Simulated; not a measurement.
# FeTi2N4, RPBE: a self-consistent calculation at fixed positions

Program: an electronic-structure code (development build), plane waves with its own PAW datasets. The cell is a known structure type with other elements put in, at an estimated volume. It was generated, and needn't be a real material.

## Input

Lengths are in Å, energies in eV and positions fractional. Keys for the starting density, mixing and convergence are left out.

```yaml
crystal:
  lattice:
    - [0.0, 2.761852, 0.0]
    - [4.783621, 0.0, 0.0]
    - [-2.38343, 1.380926, -4.800488]
  atoms:
    - { symbol: Fe, position: [0.0, 0.0, 0.0], spin: 4, spin_axis: [-0.43064, 0.24951, -0.86735] }
    - { symbol: Ti, position: [0.25, 0.75, 0.5], spin: -1, spin_axis: [-0.43064, 0.24951, -0.86735] }
    - { symbol: Ti, position: [0.75, 0.25, 0.5], spin: 1, spin_axis: [-0.43064, 0.24951, -0.86735] }
    - { symbol: "N", position: [0.375, 0.95833, 0.25] }
    - { symbol: "N", position: [0.625, 0.04167, 0.75] }
    - { symbol: "N", position: [0.875, 0.45833, 0.25] }
    - { symbol: "N", position: [0.125, 0.54167, 0.75] }
kpoints:
  mp_grid: { grid: [7, 4, 4], shift: [0.5, 0.5, 0.0] }
magnetization:
  noncollinear: true
  spin_orbit: false
scf:
  occupations: { method: gaussian, width: 0.0899 }
hamiltonian:
  pseudopotentials: { kind: paw }
  xc: rpbe
basis:
  ecutwfc: 420
```

## Result

- Free energy: -11037.5641 eV per cell, -1576.7949 eV per atom (its zero depends on the PAW datasets)
- Energy extrapolated to zero smearing: -11037.5597 eV per cell
- Valence electrons: 60
- k-points at the start of the run: 56
- Spin: spinor wavefunctions
- Total spin moment of the cell: about (-0.8, 0.5, -1.7) μB

Electrons near each atom are the smooth valence density's integral over a sphere (radii in Å: Fe 1.40, Ti 1.40, N 1.02). The spheres may overlap, only waves up to 11 Å⁻¹ are summed, and the values aren't ionic charges. The spin moments are the program's own, under a smooth weight round each atom that overlaps its neighbours', so an atom can show some of a neighbour's spin and they needn't add up to the total.

| Atom | Electrons | Spin moment (x, y, z), μB |
|---|---|---|
| Fe 1 | 16.73 | -0.67, 0.39, -1.35 |
| Ti 2 | 12.45 | -0.03, 0.01, -0.05 |
| Ti 3 | 12.45 | -0.03, 0.01, -0.05 |
| N 4 | 5.06 | -0.06, 0.04, -0.13 |
| N 5 | 5.06 | -0.06, 0.04, -0.13 |
| N 6 | 4.93 | -0.06, 0.03, -0.12 |
| N 7 | 4.93 | -0.06, 0.03, -0.12 |

Long-wave Fourier components of the smooth valence density, as its integral over the cell times exp(-iG·r), in electrons:

| h k l | d, Å | Re | Im |
|---|---|---|---|
| 0 0 1 | 4.801 | -5.40 | 0.00 |
| 0 1 0 | 4.285 | 13.1 | 0.00 |
| 0 1 -1 | 4.279 | 13.2 | 0.00 |
| 0 1 1 | 2.662 | 10.5 | 0.00 |
| 0 1 -2 | 2.658 | 10.3 | 0.00 |
| 1 0 0 | 2.654 | 10.5 | 0.00 |
| 1 0 1 | 2.654 | 10.5 | 0.00 |
| 0 0 2 | 2.400 | 10.7 | 0.00 |
| 1 1 0 | 2.392 | 16.3 | 0.00 |
| 1 -1 1 | 2.392 | 16.3 | 0.00 |
| 0 2 -1 | 2.392 | 16.3 | 0.00 |
| 0 2 0 | 2.142 | 6.49 | 0.00 |
| 1 1 1 | 2.142 | -9.62 | 0.00 |
| 1 -1 0 | 2.142 | -9.62 | 0.00 |

This state isn't known to be the ground state.
